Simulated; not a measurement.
# B3N6NaSr3, PBE: a self-consistent calculation at fixed positions

Program: an electronic-structure code (development build), plane waves with its own PAW datasets. The cell is a crystal's, with a point defect. It was generated, and needn't be a real material.

## Input

Lengths are in Å, energies in eV and positions fractional. Keys for the starting density, mixing and convergence are left out.

```yaml
crystal:
  lattice:
    - [-3.77925, 3.739923, 3.774143]
    - [3.827395, -3.733242, 3.815607]
    - [3.82092, 3.774912, -3.767463]
  atoms:
    - { symbol: B, position: [6.1e-05, 0.492712, 0.494413] }
    - { symbol: B, position: [0.486998, 0.98813, 0.495661] }
    - { symbol: B, position: [0.497217, 0.49595, 0.001791] }
    - { symbol: "N", position: [0.006287, 0.326847, 0.323863] }
    - { symbol: "N", position: [0.324827, 0.995125, 0.319093] }
    - { symbol: "N", position: [0.997522, 0.681481, 0.679515] }
    - { symbol: "N", position: [0.673715, 0.993525, 0.665883] }
    - { symbol: "N", position: [0.330603, 0.323927, 0.998438] }
    - { symbol: "N", position: [0.680394, 0.683704, 0.00596] }
    - { symbol: Na, position: [0.990608, 0.995936, 0.986834] }
    - { symbol: Sr, position: [0.502323, 0.004714, 0.0068] }
    - { symbol: Sr, position: [0.000464, 0.007997, 0.511903] }
    - { symbol: Sr, position: [2.2e-05, 0.502595, 0.000344] }
kpoints:
  mp_grid: { grid: [4, 4, 4], shift: [0.0, 0.5, 0.0] }
magnetization:
  spin_polarized: false
scf:
  occupations: { method: methfessel_paxton, width: 0.011 }
  lower_state_search: "off"
hamiltonian:
  pseudopotentials: { kind: paw }
  xc: pbe
basis:
  ecutwfc: 420
```

## Result

- Free energy: -14898.4400 eV per cell, -1146.0338 eV per atom (its zero depends on the PAW datasets)
- Energy extrapolated to zero smearing: -14898.4399 eV per cell
- Valence electrons: 78
- k-points at the start of the run: 32
- Spin: not polarised

Electrons near each atom are the smooth valence density's integral over a sphere (radii in Å: B 1.15, N 1.02, Na 1.40, Sr 1.40). The spheres may overlap, only waves up to 11 Å⁻¹ are summed, and the values aren't ionic charges.

| Atom | Electrons |
|---|---|
| B 1 | 4.19 |
| B 2 | 4.61 |
| B 3 | 4.49 |
| N 4 | 5.03 |
| N 5 | 5.04 |
| N 6 | 4.87 |
| N 7 | 5.01 |
| N 8 | 5.09 |
| N 9 | 4.92 |
| Na 10 | 8.48 |
| Sr 11 | 8.04 |
| Sr 12 | 8.05 |
| Sr 13 | 8.03 |

Long-wave Fourier components of the smooth valence density, as its integral over the cell times exp(-iG·r), in electrons:

| h k l | d, Å | Re | Im |
|---|---|---|---|
| 0 1 0 | 5.421 | 14.4 | 0.27 |
| 0 0 1 | 5.390 | 14.0 | 0.41 |
| 1 0 -1 | 5.353 | -0.45 | -1.07 |
| 1 0 0 | 5.344 | 13.9 | 0.34 |
| 0 1 -1 | 5.335 | -0.63 | -0.65 |
| 1 -1 0 | 5.331 | -0.26 | 0.43 |
| 1 -1 -1 | 3.824 | 5.90 | -2.47 |
| 1 1 -1 | 3.795 | 6.20 | 0.26 |
| 1 -1 1 | 3.757 | 6.26 | 0.84 |
| 0 1 1 | 3.135 | -10.2 | 1.03 |
| 1 1 0 | 3.118 | -10.5 | 0.67 |
| 1 -2 0 | 3.110 | -0.52 | 0.49 |
| 1 0 -2 | 3.106 | -1.48 | -0.28 |
| 0 2 -1 | 3.103 | -0.75 | -0.25 |

This state isn't known to be the ground state.
